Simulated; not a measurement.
# YSbCo, a composed functional: a self-consistent calculation at fixed positions

Program: an electronic-structure code (development build), plane waves with its own PAW datasets. The cell is a known structure type with other elements put in, then strained and with its atoms displaced. It was generated, and needn't be a real material.

## Input

Lengths are in Å, energies in eV and positions fractional. Keys for the starting density, mixing and convergence are left out.

```yaml
crystal:
  lattice:
    - [0.158542, 3.195474, 3.251924]
    - [3.265016, 0.077119, 3.333346]
    - [3.424393, 3.436273, -0.082258]
  atoms:
    - { symbol: "Y", position: [0.505246, 0.522809, 0.433532] }
    - { symbol: Sb, position: [0.015609, 0.944273, 0.072698] }
    - { symbol: Co, position: [0.251013, 0.237495, 0.234953], spin: 3.0 }
kpoints:
  mp_grid: { grid: [5, 5, 5], shift: [0, 0, 0] }
magnetization:
  spin_polarized: true
scf:
  occupations: { method: fermi_dirac }
hamiltonian:
  pseudopotentials: { kind: paw }
  xc:
    exchange: pbe
    correlation: pbe
    exx: { coeff: 0.302, omega: 0.221 }
basis:
  ecutwfc: 420
```

## Result

- Free energy: -15466.2714 eV per cell, -5155.4238 eV per atom (its zero depends on the PAW datasets)
- Energy extrapolated to zero smearing: -15466.2494 eV per cell
- Valence electrons: 43
- k-points at the start of the run: 63
- Spin: collinear
- Total spin moment of the cell: about 1.3 μB

Electrons near each atom are the smooth valence density's integral over a sphere (radii in Å: Y 1.40, Sb 1.40, Co 1.39). The spheres may overlap, only waves up to 11 Å⁻¹ are summed, and the values aren't ionic charges. The spin moments are the program's own, from other spheres that don't overlap.

| Atom | Electrons | Spin moment, μB |
|---|---|---|
| Y 1 | 8.99 | -0.18 |
| Sb 2 | 13.28 | 0.01 |
| Co 3 | 16.56 | 1.82 |

Long-wave Fourier components of the smooth valence density, as its integral over the cell times exp(-iG·r), in electrons:

| h k l | d, Å | Re | Im |
|---|---|---|---|
| 0 0 1 | 3.986 | 4.78 | -21.8 |
| 1 1 1 | 3.858 | 1.64 | 10.0 |
| 0 1 0 | 3.733 | 4.50 | -9.27 |
| 1 0 0 | 3.612 | 3.82 | -14.5 |
| 1 1 0 | 3.331 | 1.89 | 0.38 |
| 1 0 1 | 3.263 | 0.23 | -3.98 |
| 0 1 1 | 3.254 | 1.98 | -1.69 |
| 1 1 2 | 2.425 | 19.6 | 0.87 |
| 0 1 -1 | 2.391 | 19.2 | 2.92 |
| 1 2 1 | 2.331 | 21.0 | 4.00 |
| 1 0 -1 | 2.324 | 20.6 | -0.27 |
| 2 1 1 | 2.275 | 20.4 | 0.43 |
| 1 -1 0 | 2.200 | 19.5 | -3.32 |
| 1 0 2 | 2.054 | -0.76 | 2.37 |

This state isn't known to be the ground state.
